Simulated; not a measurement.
# Li2PbSiS4, a composed functional: a self-consistent calculation at fixed positions

Program: an electronic-structure code (development build), plane waves with its own PAW datasets. The cell is strained, with displaced atoms. It was generated, and needn't be a real material.

## Input

Lengths are in Å, energies in eV and positions fractional. Keys for the starting density, mixing and convergence are left out.

```yaml
crystal:
  lattice:
    - [-3.148588, 3.186915, 3.669439]
    - [3.205081, -3.136068, 3.674156]
    - [3.090127, 3.077607, -3.626952]
  atoms:
    - { symbol: Li, position: [0.774465, 0.31098, 0.553503] }
    - { symbol: Li, position: [0.300096, 0.849279, 0.579803] }
    - { symbol: Pb, position: [0.53301, 0.483329, 0.037586] }
    - { symbol: Si, position: [0.951726, 0.962787, 0.974472] }
    - { symbol: S, position: [0.320532, 0.362062, 0.384026] }
    - { symbol: S, position: [0.631403, 0.967628, 0.965155] }
    - { symbol: S, position: [0.969272, 0.986392, 0.639919] }
    - { symbol: S, position: [0.030429, 0.613934, 0.971035] }
kpoints:
  mp_grid: { grid: [4, 4, 4], shift: [0.0, 0.5, 0.0] }
magnetization:
  spin_polarized: false
scf:
  occupations: { method: gaussian, width: 0.0763 }
  lower_state_search: "off"
hamiltonian:
  pseudopotentials: { kind: paw }
  xc: { exchange: r2scan, correlation: pbe }
basis:
  ecutwfc: 500
```

## Result

- Free energy: -16598.3567 eV per cell, -2074.7946 eV per atom (its zero depends on the PAW datasets)
- Energy extrapolated to zero smearing: -16598.3567 eV per cell
- Valence electrons: 48
- k-points at the start of the run: 32
- Spin: not polarised

Electrons near each atom are the smooth valence density's integral over a sphere (radii in Å: Li 1.40, Pb 1.40, Si 1.40, S 1.32). The spheres may overlap, only waves up to 11 Å⁻¹ are summed, and the values aren't ionic charges.

| Atom | Electrons |
|---|---|
| Li 1 | 3.32 |
| Li 2 | 3.32 |
| Pb 3 | 11.82 |
| Si 4 | 4.67 |
| S 5 | 5.43 |
| S 6 | 5.85 |
| S 7 | 5.65 |
| S 8 | 5.58 |

Long-wave Fourier components of the smooth valence density, as its integral over the cell times exp(-iG·r), in electrons:

| h k l | d, Å | Re | Im |
|---|---|---|---|
| 0 1 0 | 4.815 | -5.23 | -0.03 |
| 1 0 0 | 4.798 | -4.59 | 2.16 |
| 1 0 -1 | 4.743 | -4.26 | 0.07 |
| 0 1 -1 | 4.733 | -4.18 | -2.91 |
| 1 -1 0 | 4.482 | 9.87 | -1.10 |
| 0 0 1 | 4.399 | 10.1 | 1.97 |
| 1 1 -1 | 3.671 | -0.17 | 2.14 |
| 1 -1 -1 | 3.147 | 3.93 | 2.39 |
| 1 -1 1 | 3.132 | 3.60 | -4.56 |
| 1 1 0 | 2.847 | 8.20 | 3.68 |
| 0 2 -1 | 2.841 | 10.1 | -4.95 |
| 2 0 -1 | 2.839 | 11.8 | -9.40 |
| 1 1 -2 | 2.790 | 9.96 | 10.7 |
| 1 -2 0 | 2.650 | -5.30 | 7.57 |

This state isn't known to be the ground state.
